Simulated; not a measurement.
# Cl8Se8, a composed functional: a self-consistent calculation at fixed positions

Program: an electronic-structure code (development build), plane waves with its own PAW datasets. The cell is a slab in vacuum. It was generated, and needn't be a real material.

## Input

Lengths are in Å, energies in eV and positions fractional. Keys for the starting density, mixing and convergence are left out.

```yaml
crystal:
  lattice:
    - [4.773225, 0.0, 0.0]
    - [-0.806332, 6.969563, 0.0]
    - [0.0, 0.0, 22.349422]
  atoms:
    - { symbol: Cl, position: [0.838188, 0.657514, 0.028037] }
    - { symbol: Cl, position: [0.635047, 0.329494, 0.339896] }
    - { symbol: Cl, position: [0.150852, 0.355524, 0.471677] }
    - { symbol: Cl, position: [0.35042, 0.655902, 0.158126] }
    - { symbol: Se, position: [0.05199, 0.391019, 0.02969] }
    - { symbol: Se, position: [0.430748, 0.599254, 0.338447] }
    - { symbol: Se, position: [0.935305, 0.60531, 0.477385] }
    - { symbol: Se, position: [0.580442, 0.413461, 0.16506] }
    - { symbol: Se, position: [0.788079, 0.217907, 0.593271] }
    - { symbol: Se, position: [0.69116, 0.797741, 0.282033] }
    - { symbol: Se, position: [0.195099, 0.797678, 0.529881] }
    - { symbol: Se, position: [0.289118, 0.205537, 0.21661] }
    - { symbol: Cl, position: [0.500539, 0.048212, 0.0336] }
    - { symbol: Cl, position: [0.007029, 0.95529, 0.347043] }
    - { symbol: Cl, position: [0.505762, 0.952316, 0.468819] }
    - { symbol: Cl, position: [0.002156, 0.060102, 0.155533] }
kpoints:
  mp_grid: { grid: [4, 3, 1], shift: [0.0, 0.5, 0.0] }
magnetization:
  spin_polarized: false
scf:
  occupations: { method: fermi_dirac, width: 0.1005 }
  lower_state_search: "off"
hamiltonian:
  pseudopotentials: { kind: paw }
  xc: { exchange: rpbe, correlation: pbe }
basis:
  ecutwfc: 420
```

## Result

- Free energy: -52464.8834 eV per cell, -3279.0552 eV per atom (its zero depends on the PAW datasets)
- Energy extrapolated to zero smearing: -52464.5877 eV per cell
- Valence electrons: 184
- k-points at the start of the run: 7
- Spin: not polarised

Electrons near each atom are the smooth valence density's integral over a sphere (radii in Å: Cl 1.28, Se 1.40). The spheres may overlap, only waves up to 11 Å⁻¹ are summed, and the values aren't ionic charges.

| Atom | Electrons |
|---|---|
| Cl 1 | 6.10 |
| Cl 2 | 6.20 |
| Cl 3 | 6.25 |
| Cl 4 | 6.25 |
| Se 5 | 14.60 |
| Se 6 | 15.12 |
| Se 7 | 15.33 |
| Se 8 | 15.16 |
| Se 9 | 14.50 |
| Se 10 | 15.07 |
| Se 11 | 15.25 |
| Se 12 | 15.20 |
| Cl 13 | 6.01 |
| Cl 14 | 6.17 |
| Cl 15 | 6.20 |
| Cl 16 | 6.27 |

Long-wave Fourier components of the smooth valence density, as the integral over the cell of the density times exp(-iG·r), in electrons:

| h k l | d, Å | Re | Im |
|---|---|---|---|
| 0 0 1 | 22.349 | -29.0 | -79.8 |
| 0 0 2 | 11.175 | 21.4 | -21.2 |
| 0 0 3 | 7.450 | -11.1 | 12.7 |
| 0 1 0 | 6.970 | -21.6 | -0.51 |
| 0 1 1 | 6.654 | -1.62 | -10.5 |
| 0 1 -1 | 6.654 | -11.2 | -37.4 |
| 0 1 2 | 5.914 | -40.7 | 5.22 |
| 0 1 -2 | 5.914 | 21.1 | 10.3 |
| 0 0 4 | 5.587 | 26.1 | -20.7 |
| 0 1 3 | 5.090 | 5.26 | 18.9 |
| 0 1 -3 | 5.090 | -6.20 | -17.3 |
| 1 0 0 | 4.742 | -0.26 | 1.59 |
| 1 0 1 | 4.638 | -11.4 | 21.8 |
| 1 0 -1 | 4.638 | -1.42 | -27.4 |

This state isn't known to be the ground state.
